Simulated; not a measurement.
# Se4Al2Li2, PBE: a self-consistent calculation at fixed positions

Program: an electronic-structure code (development build), plane waves with its own PAW datasets. The cell is a known structure type with other elements put in, at an estimated volume. It was generated, and needn't be a real material.

## Input

Lengths are in Å, energies in eV and positions fractional. Keys for the starting density, mixing and convergence are left out.

```yaml
crystal:
  lattice:
    - [0.0, 5.956467, 0.0]
    - [5.956467, 0.0, 0.0]
    - [2.978234, 2.978234, -5.481484]
  atoms:
    - { symbol: Se, position: [0.375, 0.35577, 0.75] }
    - { symbol: Se, position: [0.64423, 0.125, 0.25] }
    - { symbol: Se, position: [0.875, 0.89423, 0.75] }
    - { symbol: Se, position: [0.10577, 0.625, 0.25] }
    - { symbol: Al, position: [0.0, 0.0, 0.0] }
    - { symbol: Al, position: [0.75, 0.25, 0.5] }
    - { symbol: Li, position: [0.5, 0.5, 0.0] }
    - { symbol: Li, position: [0.25, 0.75, 0.5] }
kpoints:
  mp_grid: { grid: [4, 4, 4], shift: [0.0, 0.0, 0.5] }
magnetization:
  spin_polarized: false
scf:
  occupations: { method: gaussian, width: 0.0351 }
  lower_state_search: "off"
hamiltonian:
  pseudopotentials: { kind: paw }
  xc: pbe
basis:
  ecutwfc: 420
```

## Result

- Free energy: -23369.4361 eV per cell, -2921.1795 eV per atom (its zero depends on the PAW datasets)
- Energy extrapolated to zero smearing: -23369.4361 eV per cell
- Valence electrons: 76
- k-points at the start of the run: 11
- Spin: not polarised

Electrons near each atom are the smooth valence density's integral over a sphere (radii in Å: Se 1.40, Al 1.40, Li 1.40). The spheres may overlap, only waves up to 11 Å⁻¹ are summed, and the values aren't ionic charges.

| Atom | Electrons |
|---|---|
| Se 1 | 15.14 |
| Se 2 | 15.14 |
| Se 3 | 15.14 |
| Se 4 | 15.14 |
| Al 5 | 2.13 |
| Al 6 | 2.13 |
| Li 7 | 2.73 |
| Li 8 | 2.73 |

Long-wave Fourier components of the smooth valence density, as the integral over the cell of the density times exp(-iG·r), in electrons:

| h k l | d, Å | Re | Im |
|---|---|---|---|
| 0 1 0 | 5.234 | 1.62 | -1.62 |
| 0 1 1 | 5.234 | 1.62 | 1.62 |
| 1 0 0 | 5.234 | 1.62 | 1.62 |
| 1 0 1 | 5.234 | 1.62 | -1.62 |
| 1 1 0 | 3.340 | 5.16 | 46.4 |
| 1 -1 1 | 3.340 | 5.16 | 46.4 |
| 1 -1 -1 | 3.340 | 5.16 | -46.4 |
| 1 1 2 | 3.340 | 5.16 | -46.4 |
| 0 1 2 | 3.115 | -3.37 | 3.37 |
| 0 1 -1 | 3.115 | -3.37 | -3.37 |
| 1 0 2 | 3.115 | -3.37 | -3.37 |
| 1 0 -1 | 3.115 | -3.37 | 3.37 |
| 0 2 1 | 2.978 | -38.3 | 0.00 |
| 2 0 1 | 2.978 | -38.3 | 0.00 |

This state isn't known to be the ground state.
